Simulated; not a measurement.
# OsF6K, r2SCAN: a self-consistent calculation at fixed positions

Program: an electronic-structure code (development build), plane waves with its own PAW datasets. The cell is strained, with displaced atoms. It was generated, and needn't be a real material.

## Input

Lengths are in Å, energies in eV and positions fractional. Keys for the starting density, mixing and convergence are left out.

```yaml
crystal:
  lattice:
    - [5.029106, -0.014121, -0.00866]
    - [-0.642583, 5.007029, 0.009094]
    - [-0.635076, -0.705254, 4.962978]
  atoms:
    - { symbol: Os, position: [0.009545, 0.001633, 0.982873] }
    - { symbol: F, position: [0.701486, 0.777485, 0.104664] }
    - { symbol: F, position: [0.128201, 0.727248, 0.798346] }
    - { symbol: F, position: [0.772645, 0.070909, 0.699528] }
    - { symbol: F, position: [0.250011, 0.192929, 0.920122] }
    - { symbol: F, position: [0.918176, 0.311994, 0.241345] }
    - { symbol: F, position: [0.23585, 0.85391, 0.281789] }
    - { symbol: K, position: [0.498661, 0.512013, 0.483229] }
kpoints:
  mp_grid: { grid: [4, 4, 4], shift: [0.0, 0.0, 0.0] }
magnetization:
  spin_polarized: false
scf:
  occupations: { method: fermi_dirac }
  lower_state_search: "off"
hamiltonian:
  pseudopotentials: { kind: paw }
  xc: r2scan
basis:
  ecutwfc: 500
```

## Result

- Free energy: -17795.4473 eV per cell, -2224.4309 eV per atom (its zero depends on the PAW datasets)
- Energy extrapolated to zero smearing: -17795.3091 eV per cell
- Valence electrons: 67
- k-points at the start of the run: 36
- Spin: not polarised

Electrons near each atom are the smooth valence density's integral over a sphere (radii in Å: Os 1.40, F 0.96, K 1.40). The spheres may overlap, only waves up to 11 Å⁻¹ are summed, and the values aren't ionic charges.

| Atom | Electrons |
|---|---|
| Os 1 | 16.92 |
| F 2 | 6.70 |
| F 3 | 6.83 |
| F 4 | 6.78 |
| F 5 | 7.14 |
| F 6 | 6.70 |
| F 7 | 6.70 |
| K 8 | 7.80 |

Long-wave Fourier components of the smooth valence density, as the integral over the cell of the density times exp(-iG·r), in electrons:

| h k l | d, Å | Re | Im |
|---|---|---|---|
| 0 0 1 | 4.963 | 14.9 | -1.01 |
| 0 1 0 | 4.956 | 15.1 | 3.66 |
| 1 0 0 | 4.934 | 15.1 | -2.43 |
| 1 -1 0 | 3.787 | 11.4 | 2.61 |
| 1 0 -1 | 3.784 | 14.2 | -4.81 |
| 0 1 -1 | 3.781 | 14.0 | -4.52 |
| 0 1 1 | 3.285 | 16.8 | 5.46 |
| 1 0 1 | 3.270 | 16.3 | -1.14 |
| 1 1 0 | 3.264 | 16.3 | -3.32 |
| 1 -1 -1 | 3.018 | 11.3 | -4.54 |
| 1 -1 1 | 3.004 | 12.1 | 0.23 |
| 1 1 -1 | 2.998 | 10.5 | -4.62 |
| 1 1 1 | 2.519 | -20.1 | -0.20 |
| 0 0 2 | 2.482 | -2.40 | 3.03 |

This state isn't known to be the ground state.
